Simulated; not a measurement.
# Gd2H2Si2Sb2, PBE +U: a self-consistent calculation at fixed positions

Program: an electronic-structure code (development build), plane waves with its own PAW datasets. The cell is a known structure type with other elements put in, at an estimated volume. It was generated, and needn't be a real material.

## Input

Lengths are in Å, energies in eV and positions fractional. Keys for the starting density, mixing and convergence are left out.

```yaml
crystal:
  lattice:
    - [2.13968495, 3.70604455, 0.0]
    - [6.41905486, -3.70604455, 0.0]
    - [0.0, 0.0, 5.24318576]
  atoms:
    - { symbol: Gd, position: [0.0, 0.0, 0.0] }
    - { symbol: Gd, position: [0.5, 0.5, 0.0] }
    - { symbol: H, position: [0.0, 0.6667, 0.8759] }
    - { symbol: H, position: [0.5, 0.1667, 0.8759] }
    - { symbol: Si, position: [0.0, 0.3333, 0.4555] }
    - { symbol: Si, position: [0.5, 0.8333, 0.4555] }
    - { symbol: Sb, position: [0.0, 0.6667, 0.5423] }
    - { symbol: Sb, position: [0.5, 0.1667, 0.5423] }
kpoints:
  mp_grid: { grid: [4, 3, 4], shift: [0.5, 0.5, 0.5] }
magnetization:
  spin_polarized: true
scf:
  occupations: { method: fermi_dirac }
hamiltonian:
  pseudopotentials: { kind: paw }
  xc: pbe
  hubbard:
    projectors: all-electron-ortho-atomic
    sites: [{ species: Gd, l: f, u_eff: 3.76 }]
basis:
  ecutwfc: 420
```

## Result

- Free energy: -32933.7705 eV per cell, -4116.7213 eV per atom (its zero depends on the PAW datasets)
- Energy extrapolated to zero smearing: -32933.6929 eV per cell
- Valence electrons: 76
- k-points at the start of the run: 12
- Spin: collinear
- Total spin moment of the cell: about 15.0 μB

Electrons near each atom are the smooth valence density's integral over a sphere (radii in Å: Gd 1.40, H 0.66, Si 1.40, Sb 1.40). The spheres may overlap, only waves up to 11 Å⁻¹ are summed, and the values aren't ionic charges. The spin moments are the program's own, from other spheres that don't overlap.

| Atom | Electrons | Spin moment, μB |
|---|---|---|
| Gd 1 | 15.57 | 7.05 |
| Gd 2 | 15.57 | 7.05 |
| H 3 | 0.69 | 0.00 |
| H 4 | 0.69 | 0.00 |
| Si 5 | 3.41 | -0.02 |
| Si 6 | 3.41 | -0.02 |
| Sb 7 | 13.41 | 0.00 |
| Sb 8 | 13.41 | 0.00 |

Long-wave Fourier components of the smooth valence density, as its integral over the cell times exp(-iG·r), in electrons:

| h k l | d, Å | Re | Im |
|---|---|---|---|
| 0 0 1 | 5.243 | 1.34 | 6.11 |
| 1 1 0 | 3.706 | 11.3 | 16.2 |
| 1 -1 0 | 3.706 | 11.3 | -16.2 |
| 0 2 0 | 3.706 | 11.3 | -16.2 |
| 1 1 1 | 3.026 | 24.6 | -14.7 |
| 1 1 -1 | 3.026 | 35.3 | -9.76 |
| 1 -1 1 | 3.026 | 35.3 | 9.76 |
| 1 -1 -1 | 3.026 | 24.6 | 14.7 |
| 0 2 1 | 3.026 | 35.3 | 9.76 |
| 0 2 -1 | 3.026 | 24.6 | 14.7 |
| 0 0 2 | 2.622 | 33.0 | -6.27 |
| 1 1 2 | 2.140 | 13.6 | 12.1 |
| 1 1 -2 | 2.140 | 4.03 | 6.66 |
| 1 -1 2 | 2.140 | 4.03 | -6.66 |

This state isn't known to be the ground state.
